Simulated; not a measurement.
# Na4Mg2Pb2, PBEsol: a self-consistent calculation at fixed positions

Program: an electronic-structure code (development build), plane waves with its own PAW datasets. The cell is disordered. It was generated, and needn't be a real material.

## Input

Lengths are in Å, energies in eV and positions fractional. Keys for the starting density, mixing and convergence are left out.

```yaml
crystal:
  lattice:
    - [7.612257, -0.130915, 0.675886]
    - [1.998574, 6.082218, 1.098278]
    - [-0.057061, -0.173597, 5.227265]
  atoms:
    - { symbol: Na, position: [0.55753, 0.499847, 0.608833] }
    - { symbol: Na, position: [0.778587, 0.940086, 0.169879] }
    - { symbol: Na, position: [0.909608, 0.377675, 0.198627] }
    - { symbol: Na, position: [0.102068, 0.082436, 0.729227] }
    - { symbol: Mg, position: [0.53354, 0.978625, 0.697292] }
    - { symbol: Mg, position: [0.06578, 0.646619, 0.572138] }
    - { symbol: Pb, position: [0.280484, 0.49906, 0.087105] }
    - { symbol: Pb, position: [0.340575, 0.91131, 0.232729] }
kpoints:
  mp_grid: { grid: [3, 3, 4], shift: [0.0, 0.0, 0.0] }
magnetization:
  spin_polarized: false
scf:
  occupations: { method: fermi_dirac }
  lower_state_search: "off"
hamiltonian:
  pseudopotentials: { kind: paw }
  xc: pbesol
basis:
  ecutwfc: 420
```

## Result

- Free energy: -33236.7987 eV per cell, -4154.5998 eV per atom (its zero depends on the PAW datasets)
- Energy extrapolated to zero smearing: -33236.7305 eV per cell
- Valence electrons: 84
- k-points at the start of the run: 19
- Spin: not polarised

Electrons near each atom are the smooth valence density's integral over a sphere (radii in Å: Na 1.40, Mg 1.40, Pb 1.40). The spheres may overlap, only waves up to 11 Å⁻¹ are summed, and the values aren't ionic charges.

| Atom | Electrons |
|---|---|
| Na 1 | 8.27 |
| Na 2 | 8.26 |
| Na 3 | 8.26 |
| Na 4 | 8.29 |
| Mg 5 | 8.76 |
| Mg 6 | 8.78 |
| Pb 7 | 12.05 |
| Pb 8 | 12.09 |

Long-wave Fourier components of the smooth valence density, as its integral over the cell times exp(-iG·r), in electrons:

| h k l | d, Å | Re | Im |
|---|---|---|---|
| 1 0 0 | 7.273 | -2.25 | -13.9 |
| 0 1 0 | 6.143 | 2.32 | 7.87 |
| 1 1 0 | 5.586 | -1.59 | -1.07 |
| 0 0 1 | 5.179 | -0.66 | -6.55 |
| 1 0 1 | 4.299 | 0.19 | -7.11 |
| 0 1 1 | 4.209 | 3.26 | -2.54 |
| 1 0 -1 | 4.143 | 1.54 | 0.03 |
| 1 -1 0 | 4.125 | -10.5 | 8.45 |
| 1 1 1 | 4.085 | -2.03 | 5.20 |
| 0 1 -1 | 3.750 | -1.17 | -8.14 |
| 2 1 0 | 3.642 | -2.36 | -2.06 |
| 2 0 0 | 3.636 | 3.81 | 0.11 |
| 1 1 -1 | 3.564 | -0.81 | 2.38 |
| 1 -1 -1 | 3.319 | -6.38 | 2.84 |

This state isn't known to be the ground state.
